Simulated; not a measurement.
# Re4Y2, PBE with spin-orbit coupling: a self-consistent calculation at fixed positions

Program: an electronic-structure code (development build), plane waves with its own PAW datasets. The cell is a known structure type with other elements put in, at an estimated volume. It was generated, and needn't be a real material.

## Input

Lengths are in Å, energies in eV and positions fractional. Keys for the starting density, mixing and convergence are left out.

```yaml
crystal:
  lattice:
    - [0.0, 3.68678, 3.68678]
    - [3.68678, 0.0, 3.68678]
    - [3.68678, 3.68678, 0.0]
  atoms:
    - { symbol: Re, position: [0.625, 0.625, 0.625], spin: 2, spin_axis: [0.70711, 0.70711, 0.0] }
    - { symbol: Re, position: [0.125, 0.625, 0.625], spin: 2, spin_axis: [0.70711, 0.70711, 0.0] }
    - { symbol: Re, position: [0.625, 0.625, 0.125], spin: 2, spin_axis: [0.70711, 0.70711, 0.0] }
    - { symbol: Re, position: [0.625, 0.125, 0.625], spin: 2, spin_axis: [0.70711, 0.70711, 0.0] }
    - { symbol: "Y", position: [0.0, 0.0, 0.0] }
    - { symbol: "Y", position: [0.25, 0.25, 0.25] }
kpoints:
  mp_grid: { grid: [4, 4, 4], shift: [0.0, 0.0, 0.0] }
magnetization:
  noncollinear: true
  spin_orbit: true
scf:
  occupations: { method: fermi_dirac }
hamiltonian:
  pseudopotentials: { kind: paw_fr }
  xc: pbe
basis:
  ecutwfc: 420
```

## Result

- Free energy: -51278.7843 eV per cell, -8546.4641 eV per atom (its zero depends on the PAW datasets)
- Energy extrapolated to zero smearing: -51278.6967 eV per cell
- Valence electrons: 82
- k-points at the start of the run: 18
- Spin: spinor wavefunctions, with every site's spin moment under 0.01 μB

Electrons near each atom are the smooth valence density's integral over a sphere (radii in Å: Re 1.40, Y 1.40). The spheres may overlap, only waves up to 11 Å⁻¹ are summed, and the values aren't ionic charges.

| Atom | Electrons |
|---|---|
| Re 1 | 14.10 |
| Re 2 | 14.10 |
| Re 3 | 14.10 |
| Re 4 | 14.10 |
| Y 5 | 9.25 |
| Y 6 | 9.25 |

Long-wave Fourier components of the smooth valence density, as its integral over the cell times exp(-iG·r), in electrons:

| h k l | d, Å | Re | Im |
|---|---|---|---|
| 0 1 0 | 4.257 | -8.12 | 8.12 |
| 1 0 0 | 4.257 | -8.12 | 8.12 |
| 0 0 1 | 4.257 | -8.12 | 8.12 |
| 1 1 1 | 4.257 | -8.12 | -8.12 |
| 1 2 1 | 2.607 | 8.79 | 0.00 |
| 1 -1 0 | 2.607 | 8.79 | 0.00 |
| 2 1 1 | 2.607 | 8.79 | 0.00 |
| 0 1 -1 | 2.607 | 8.79 | 0.00 |
| 1 0 -1 | 2.607 | 8.79 | 0.00 |
| 1 1 2 | 2.607 | 8.79 | 0.00 |
| 1 2 0 | 2.223 | 11.2 | 11.2 |
| 1 -1 1 | 2.223 | 11.2 | -11.2 |
| 1 -1 -1 | 2.223 | 11.2 | 11.2 |
| 2 1 0 | 2.223 | 11.2 | 11.2 |

This state isn't known to be the ground state.
